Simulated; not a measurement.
# SmAs, a composed functional: a self-consistent calculation at fixed positions

Program: an electronic-structure code (development build), plane waves with its own PAW datasets. The cell is a known structure type with other elements put in, at an estimated volume. It was generated, and needn't be a real material.

## Input

Lengths are in Å, energies in eV and positions fractional. Keys for the starting density, mixing and convergence are left out.

```yaml
crystal:
  lattice:
    - [0.0, 2.99499, 2.99499]
    - [2.99499, 0.0, 2.99499]
    - [2.99499, 2.99499, 0.0]
  atoms:
    - { symbol: Sm, position: [0.0, 0.0, 0.0] }
    - { symbol: As, position: [0.5, 0.5, 0.5] }
kpoints:
  mp_grid: { grid: [5, 5, 5], shift: [0.0, 0.0, 0.0] }
magnetization:
  spin_polarized: false
scf:
  occupations: { method: methfessel_paxton, width: 0.2094 }
  lower_state_search: "off"
hamiltonian:
  pseudopotentials: { kind: paw }
  xc: { exchange: rpw86, correlation: pbe }
basis:
  ecutwfc: 420
```

## Result

- Free energy: -13192.8422 eV per cell, -6596.4211 eV per atom (its zero depends on the PAW datasets)
- Energy extrapolated to zero smearing: -13192.8407 eV per cell
- Valence electrons: 31
- k-points at the start of the run: 10
- Spin: not polarised

Electrons near each atom are the smooth valence density's integral over a sphere (radii in Å: Sm 1.40, As 1.40). The spheres may overlap, only waves up to 11 Å⁻¹ are summed, and the values aren't ionic charges.

| Atom | Electrons |
|---|---|
| Sm 1 | 13.64 |
| As 2 | 14.21 |

Long-wave Fourier components of the smooth valence density, as its integral over the cell times exp(-iG·r), in electrons:

| h k l | d, Å | Re | Im |
|---|---|---|---|
| 0 0 1 | 3.458 | -1.28 | 0.00 |
| 0 1 0 | 3.458 | -1.28 | 0.00 |
| 1 0 0 | 3.458 | -1.28 | 0.00 |
| 1 1 1 | 3.458 | -1.28 | 0.00 |
| 0 1 1 | 2.995 | 18.7 | 0.00 |
| 1 0 1 | 2.995 | 18.7 | 0.00 |
| 1 1 0 | 2.995 | 18.7 | 0.00 |
| 0 1 -1 | 2.118 | 13.1 | 0.00 |
| 1 0 -1 | 2.118 | 13.1 | 0.00 |
| 1 1 2 | 2.118 | 13.1 | 0.00 |
| 1 -1 0 | 2.118 | 13.1 | 0.00 |
| 1 2 1 | 2.118 | 13.1 | 0.00 |
| 2 1 1 | 2.118 | 13.1 | 0.00 |
| 0 1 2 | 1.806 | -2.15 | 0.00 |

A later search on this cell and these settings reached a state 40 meV per atom lower, so the state above isn't the ground state.
